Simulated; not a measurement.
# Ni2TiSn, r2SCAN: a self-consistent calculation at fixed positions

Program: an electronic-structure code (development build), plane waves with its own PAW datasets. The cell is a known structure type with other elements put in, at an estimated volume. It was generated, and needn't be a real material.

## Input

Lengths are in Å, energies in eV and positions fractional. Keys for the starting density, mixing and convergence are left out.

```yaml
crystal:
  lattice:
    - [0.0, 3.005258, 3.005258]
    - [3.005258, 0.0, 3.005258]
    - [3.005258, 3.005258, 0.0]
  atoms:
    - { symbol: Ni, position: [0.25, 0.25, 0.25] }
    - { symbol: Ni, position: [0.75, 0.75, 0.75] }
    - { symbol: Ti, position: [0.5, 0.5, 0.5] }
    - { symbol: Sn, position: [0.0, 0.0, 0.0] }
kpoints:
  mp_grid: { grid: [5, 5, 5], shift: [0.0, 0.0, 0.0] }
magnetization:
  spin_polarized: false
scf:
  occupations: { method: gaussian, width: 0.154 }
  lower_state_search: "off"
hamiltonian:
  pseudopotentials: { kind: paw }
  xc: r2scan
basis:
  ecutwfc: 500
```

## Result

- Free energy: -20235.3413 eV per cell, -5058.8353 eV per atom (its zero depends on the PAW datasets)
- Energy extrapolated to zero smearing: -20235.3352 eV per cell
- Valence electrons: 62
- k-points at the start of the run: 10
- Spin: not polarised

Electrons near each atom are the smooth valence density's integral over a sphere (radii in Å: Ni 1.38, Ti 1.40, Sn 1.40). The spheres may overlap, only waves up to 11 Å⁻¹ are summed, and the values aren't ionic charges.

| Atom | Electrons |
|---|---|
| Ni 1 | 17.98 |
| Ni 2 | 17.98 |
| Ti 3 | 11.10 |
| Sn 4 | 12.71 |

Long-wave Fourier components of the smooth valence density, as its integral over the cell times exp(-iG·r), in electrons:

| h k l | d, Å | Re | Im |
|---|---|---|---|
| 0 0 1 | 3.470 | 1.07 | 0.00 |
| 0 1 0 | 3.470 | 1.07 | 0.00 |
| 1 0 0 | 3.470 | 1.07 | 0.00 |
| 1 1 1 | 3.470 | 1.07 | 0.00 |
| 0 1 1 | 3.005 | -11.9 | 0.00 |
| 1 0 1 | 3.005 | -11.9 | 0.00 |
| 1 1 0 | 3.005 | -11.9 | 0.00 |
| 0 1 -1 | 2.125 | 32.8 | 0.00 |
| 1 0 -1 | 2.125 | 32.8 | 0.00 |
| 1 1 2 | 2.125 | 32.8 | 0.00 |
| 1 2 1 | 2.125 | 32.8 | 0.00 |
| 1 -1 0 | 2.125 | 32.8 | 0.00 |
| 2 1 1 | 2.125 | 32.8 | 0.00 |
| 1 1 -1 | 1.812 | 0.36 | 0.00 |

This state isn't known to be the ground state.
